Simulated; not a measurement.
# Au4Eu2Si4, PBE: a self-consistent calculation at fixed positions

Program: an electronic-structure code (development build), plane waves with its own PAW datasets. The cell matches entry 1510396 of the Crystallography Open Database, at 1.048 times its volume per atom.

## Input

Lengths are in Å, energies in eV and positions fractional. Keys for the starting density, mixing and convergence are left out.

```yaml
crystal:
  lattice:
    - [0.0, 0.0, 10.26802654]
    - [4.42002488, 0.0, 0.0]
    - [0.0, 4.42002488, 0.0]
  atoms:
    - { symbol: Au, position: [0.25, 0.0, 0.5] }
    - { symbol: Au, position: [0.75, 0.5, 0.0] }
    - { symbol: Au, position: [0.25, 0.5, 0.0] }
    - { symbol: Au, position: [0.75, 0.0, 0.5] }
    - { symbol: Eu, position: [0.0, 0.0, 0.0] }
    - { symbol: Eu, position: [0.5, 0.5, 0.5] }
    - { symbol: Si, position: [0.39, 0.0, 0.0] }
    - { symbol: Si, position: [0.89, 0.5, 0.5] }
    - { symbol: Si, position: [0.11, 0.5, 0.5] }
    - { symbol: Si, position: [0.61, 0.0, 0.0] }
kpoints:
  mp_grid: { grid: [2, 4, 4], shift: [0.0, 0.5, 0.5] }
magnetization:
  spin_polarized: true
scf:
  occupations: { method: gaussian, width: 0.0195 }
hamiltonian:
  pseudopotentials: { kind: paw }
  xc: pbe
basis:
  ecutwfc: 420
```

## Result

- Free energy: -72678.9665 eV per cell, -7267.8966 eV per atom (its zero depends on the PAW datasets)
- Energy extrapolated to zero smearing: -72678.9663 eV per cell
- Valence electrons: 126
- k-points at the start of the run: 6
- Spin: collinear
- Total spin moment of the cell: about 13.0 μB

Electrons near each atom are the smooth valence density's integral over a sphere (radii in Å: Au 1.40, Eu 1.40, Si 1.40). The spheres may overlap, only waves up to 11 Å⁻¹ are summed, and the values aren't ionic charges. The spin moments are the program's own, from other spheres that don't overlap.

| Atom | Electrons | Spin moment, μB |
|---|---|---|
| Au 1 | 17.92 | -0.04 |
| Au 2 | 17.92 | -0.04 |
| Au 3 | 17.92 | -0.04 |
| Au 4 | 17.92 | -0.04 |
| Eu 5 | 14.75 | 6.68 |
| Eu 6 | 14.75 | 6.68 |
| Si 7 | 3.46 | -0.04 |
| Si 8 | 3.46 | -0.04 |
| Si 9 | 3.46 | -0.04 |
| Si 10 | 3.46 | -0.04 |

Long-wave Fourier components of the smooth valence density, as its integral over the cell times exp(-iG·r), in electrons:

| h k l | d, Å | Re | Im |
|---|---|---|---|
| 2 0 0 | 5.134 | -34.6 | 0.00 |
| 1 0 1 | 4.060 | 17.9 | 0.00 |
| 1 0 -1 | 4.060 | 17.9 | 0.00 |
| 1 1 0 | 4.060 | 17.9 | 0.00 |
| 1 -1 0 | 4.060 | 17.9 | 0.00 |
| 0 1 1 | 3.125 | -23.8 | 0.00 |
| 0 1 -1 | 3.125 | -23.8 | 0.00 |
| 3 0 1 | 2.706 | 18.8 | 0.00 |
| 3 0 -1 | 2.706 | 18.8 | 0.00 |
| 3 1 0 | 2.706 | 18.8 | 0.00 |
| 3 -1 0 | 2.706 | 18.8 | 0.00 |
| 2 1 1 | 2.670 | 59.7 | 0.00 |
| 2 1 -1 | 2.670 | 59.7 | 0.00 |
| 2 -1 1 | 2.670 | 59.7 | 0.00 |

This state isn't known to be the ground state.
